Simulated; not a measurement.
# Ni3Se2Pb2, a composed functional +U: a self-consistent calculation at fixed positions

Program: an electronic-structure code (development build), plane waves with its own PAW datasets. The cell is strained, with displaced atoms. It was generated, and needn't be a real material.

## Input

Lengths are in Å, energies in eV and positions fractional. Keys for the starting density, mixing and convergence are left out.

```yaml
crystal:
  lattice:
    - [2.870306, 4.634934, -0.151727]
    - [-2.628775, 4.495486, -0.203386]
    - [-0.036712, -3.2173, 5.130667]
  atoms:
    - { symbol: Ni, position: [0.962939, 0.045018, 0.519444] }
    - { symbol: Ni, position: [0.553921, 0.046433, 0.530451] }
    - { symbol: Ni, position: [0.998409, 0.468421, 0.508901] }
    - { symbol: Se, position: [0.300548, 0.24437, 0.894143] }
    - { symbol: Se, position: [0.681582, 0.724317, 0.158884] }
    - { symbol: Pb, position: [0.540001, 0.456791, 0.500201] }
    - { symbol: Pb, position: [0.022954, 0.032444, 0.025152] }
kpoints:
  mp_grid: { grid: [4, 4, 4], shift: [0.5, 0.0, 0.0] }
magnetization:
  spin_polarized: false
scf:
  occupations: { method: fermi_dirac, width: 0.1207 }
  lower_state_search: "off"
hamiltonian:
  pseudopotentials: { kind: paw }
  xc: { exchange: r2scan, correlation: pbe }
  hubbard:
    projectors: all-electron-ortho-atomic
    sites: [{ species: Ni, l: d, u_eff: 1.6 }]
basis:
  ecutwfc: 500
```

## Result

- Free energy: -52324.4530 eV per cell, -7474.9219 eV per atom (its zero depends on the PAW datasets)
- Energy extrapolated to zero smearing: -52324.3830 eV per cell
- Valence electrons: 114
- k-points at the start of the run: 32
- Spin: not polarised

Electrons near each atom are the smooth valence density's integral over a sphere (radii in Å: Ni 1.38, Se 1.40, Pb 1.40). The spheres may overlap, only waves up to 11 Å⁻¹ are summed, and the values aren't ionic charges.

| Atom | Electrons |
|---|---|
| Ni 1 | 18.19 |
| Ni 2 | 18.13 |
| Ni 3 | 17.70 |
| Se 4 | 15.20 |
| Se 5 | 15.25 |
| Pb 6 | 12.34 |
| Pb 7 | 11.99 |

Eigenvalues of the Hubbard occupation matrices (for one spin):

- Ni 1 3d: 0.76 0.90 0.93 0.95 0.96
- Ni 2 3d: 0.82 0.91 0.91 0.94 0.94
- Ni 3 3d: 0.79 0.90 0.91 0.95 0.96

Long-wave Fourier components of the smooth valence density, as its integral over the cell times exp(-iG·r), in electrons:

| h k l | d, Å | Re | Im |
|---|---|---|---|
| 0 0 1 | 5.001 | -30.0 | 1.19 |
| 1 0 0 | 4.559 | 6.81 | 9.64 |
| 1 1 -1 | 4.448 | 6.09 | -8.30 |
| 0 1 0 | 4.329 | 13.2 | -16.8 |
| 1 0 -1 | 4.092 | -18.8 | -16.2 |
| 0 1 -1 | 4.019 | -15.9 | 4.83 |
| 1 1 0 | 3.769 | -16.2 | -1.35 |
| 1 1 -2 | 3.006 | 11.8 | 6.93 |
| 1 0 1 | 2.930 | 8.15 | -12.9 |
| 0 1 1 | 2.831 | 17.0 | 11.9 |
| 1 -1 0 | 2.746 | 17.5 | 5.83 |
| 2 1 -1 | 2.717 | 22.5 | 12.6 |
| 1 2 -1 | 2.599 | 15.0 | -4.39 |
| 0 1 -2 | 2.579 | -4.36 | -12.4 |

This state isn't known to be the ground state.
